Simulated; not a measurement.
# Au2Ag2, a composed functional: a self-consistent calculation at fixed positions

Program: an electronic-structure code (development build), plane waves with its own PAW datasets. The cell is a known structure type with other elements put in, at an estimated volume, with no exact symmetry. It was generated, and needn't be a real material.

## Input

Lengths are in Å, energies in eV and positions fractional. Keys for the starting density, mixing and convergence are left out.

```yaml
crystal:
  lattice:
    - [2.90286223, 0.00107347, -0.00401539]
    - [0.00139344, 3.68171106, 0.02264753]
    - [-0.00884847, 0.03844442, 6.25166155]
  atoms:
    - { symbol: Au, position: [0.489939, 0.510891, 0.774657] }
    - { symbol: Ag, position: [0.507392, 0.001248, 0.539173] }
    - { symbol: Ag, position: [0.991809, 0.504604, 0.468012] }
    - { symbol: Au, position: [0.994928, 0.001025, 0.219575] }
kpoints:
  mp_grid: { grid: [6, 5, 3], shift: [0.5, 0.5, 0.5] }
magnetization:
  spin_polarized: false
scf:
  occupations: { method: methfessel_paxton, width: 0.0185 }
  lower_state_search: "off"
hamiltonian:
  pseudopotentials: { kind: paw }
  xc:
    exchange: { pbe: { weight: 1.0, kappa: 0.66, mu: 0.2584 } }
    correlation: { pbe: { weight: 1.0, beta: 0.0702 } }
basis:
  ecutwfc: 420
```

## Result

- Free energy: -41621.8433 eV per cell, -10405.4608 eV per atom (its zero depends on the PAW datasets)
- Energy extrapolated to zero smearing: -41621.8433 eV per cell
- Valence electrons: 76
- k-points at the start of the run: 45
- Spin: not polarised

Electrons near each atom are the smooth valence density's integral over a sphere (radii in Å: Au 1.40, Ag 1.40). The spheres may overlap, only waves up to 11 Å⁻¹ are summed, and the values aren't ionic charges.

| Atom | Electrons |
|---|---|
| Au 1 | 18.32 |
| Ag 2 | 19.36 |
| Ag 3 | 19.35 |
| Au 4 | 18.18 |

Long-wave Fourier components of the smooth valence density, as its integral over the cell times exp(-iG·r), in electrons:

| h k l | d, Å | Re | Im |
|---|---|---|---|
| 0 0 1 | 6.251 | -27.5 | 0.86 |
| 0 1 0 | 3.682 | 0.04 | 1.15 |
| 0 1 1 | 3.189 | -0.24 | -18.6 |
| 0 1 -1 | 3.155 | 1.37 | 18.1 |
| 0 0 2 | 3.126 | 0.52 | -1.89 |
| 1 0 0 | 2.903 | 0.01 | 0.85 |
| 1 0 -1 | 2.636 | -0.69 | 24.2 |
| 1 0 1 | 2.630 | 1.21 | -26.4 |
| 0 1 2 | 2.397 | -0.56 | -15.4 |
| 0 1 -2 | 2.368 | 0.17 | 14.5 |
| 1 1 0 | 2.280 | -2.35 | 0.48 |
| 1 -1 0 | 2.279 | -2.40 | 1.06 |
| 1 -1 -1 | 2.148 | 21.4 | 1.02 |
| 1 1 1 | 2.146 | 20.6 | -0.60 |

This state isn't known to be the ground state.
